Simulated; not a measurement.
# Sb4Ag4Ce2Eu2Se2F2, r2SCAN: a self-consistent calculation at fixed positions

Program: an electronic-structure code (development build), plane waves with its own PAW datasets. The cell is a stack of two films. It was generated, and needn't be a real material.

## Input

Lengths are in Å, energies in eV and positions fractional. Keys for the starting density, mixing and convergence are left out.

```yaml
crystal:
  lattice:
    - [10.145597, -0.185681, -0.200919]
    - [-0.075922, 4.290465, -0.097687]
    - [-0.178753, -0.212554, 9.37827]
  atoms:
    - { symbol: Sb, position: [0.171858, 0.462914, 0.1246] }
    - { symbol: Sb, position: [0.174114, 0.95181, 0.372901] }
    - { symbol: Ag, position: [0.66744, 0.443649, 0.126231] }
    - { symbol: Ag, position: [0.668874, 0.948344, 0.375271] }
    - { symbol: Sb, position: [0.848013, 0.953233, 0.123193] }
    - { symbol: Sb, position: [0.499748, 0.448642, 0.37711] }
    - { symbol: Ce, position: [0.40737, 0.949276, 0.129263] }
    - { symbol: Ce, position: [0.932633, 0.45203, 0.374638] }
    - { symbol: Eu, position: [0.008755, 0.794238, 0.910643] }
    - { symbol: Eu, position: [0.671551, 0.295081, 0.836359] }
    - { symbol: Ag, position: [0.213239, 0.789042, 0.584123] }
    - { symbol: Ag, position: [0.296302, 0.290377, 0.777535] }
    - { symbol: Se, position: [0.045287, 0.294393, 0.659052] }
    - { symbol: Se, position: [0.460137, 0.789111, 0.699713] }
    - { symbol: F, position: [0.800963, 0.795608, 0.775559] }
    - { symbol: F, position: [0.71035, 0.296884, 0.582841] }
kpoints:
  mp_grid: { grid: [2, 4, 2], shift: [0.5, 0.5, 0.5] }
magnetization:
  spin_polarized: false
scf:
  occupations: { method: fermi_dirac }
  lower_state_search: standard
hamiltonian:
  pseudopotentials: { kind: paw }
  xc: r2scan
basis:
  ecutwfc: 500
```

## Result

- Free energy: -99720.7317 eV per cell, -6232.5457 eV per atom (its zero depends on the PAW datasets)
- Energy extrapolated to zero smearing: -99720.3929 eV per cell
- Valence electrons: 240
- k-points at the start of the run: 8
- Spin: not polarised

Electrons near each atom are the smooth valence density's integral over a sphere (radii in Å: Sb 1.40, Ag 1.40, Ce 1.40, Eu 1.40, Se 1.40, F 0.96). The spheres may overlap, only waves up to 11 Å⁻¹ are summed, and the values aren't ionic charges.

| Atom | Electrons |
|---|---|
| Sb 1 | 13.19 |
| Sb 2 | 13.48 |
| Ag 3 | 18.17 |
| Ag 4 | 18.06 |
| Sb 5 | 13.31 |
| Sb 6 | 13.08 |
| Ce 7 | 9.23 |
| Ce 8 | 9.24 |
| Eu 9 | 14.77 |
| Eu 10 | 14.60 |
| Ag 11 | 18.43 |
| Ag 12 | 17.95 |
| Se 13 | 15.06 |
| Se 14 | 14.94 |
| F 15 | 6.70 |
| F 16 | 6.68 |

Long-wave Fourier components of the smooth valence density, as its integral over the cell times exp(-iG·r), in electrons:

| h k l | d, Å | Re | Im |
|---|---|---|---|
| 1 0 0 | 10.135 | -2.34 | -0.35 |
| 0 0 1 | 9.365 | -9.18 | 5.71 |
| 1 0 -1 | 7.020 | -16.3 | 12.3 |
| 1 0 1 | 6.745 | 29.5 | 23.0 |
| 2 0 0 | 5.067 | -23.1 | -33.7 |
| 0 0 2 | 4.683 | -27.3 | -9.56 |
| 2 0 -1 | 4.534 | 12.4 | 11.2 |
| 2 0 1 | 4.384 | -14.5 | 17.5 |
| 1 0 -2 | 4.317 | 32.8 | 9.20 |
| 0 1 0 | 4.285 | -0.65 | 0.36 |
| 1 0 2 | 4.187 | 0.32 | -3.01 |
| 1 -1 0 | 4.001 | -4.44 | -6.17 |
| 0 1 -1 | 3.967 | -17.3 | -3.50 |
| 1 1 0 | 3.895 | 17.3 | 6.10 |

This state isn't known to be the ground state.
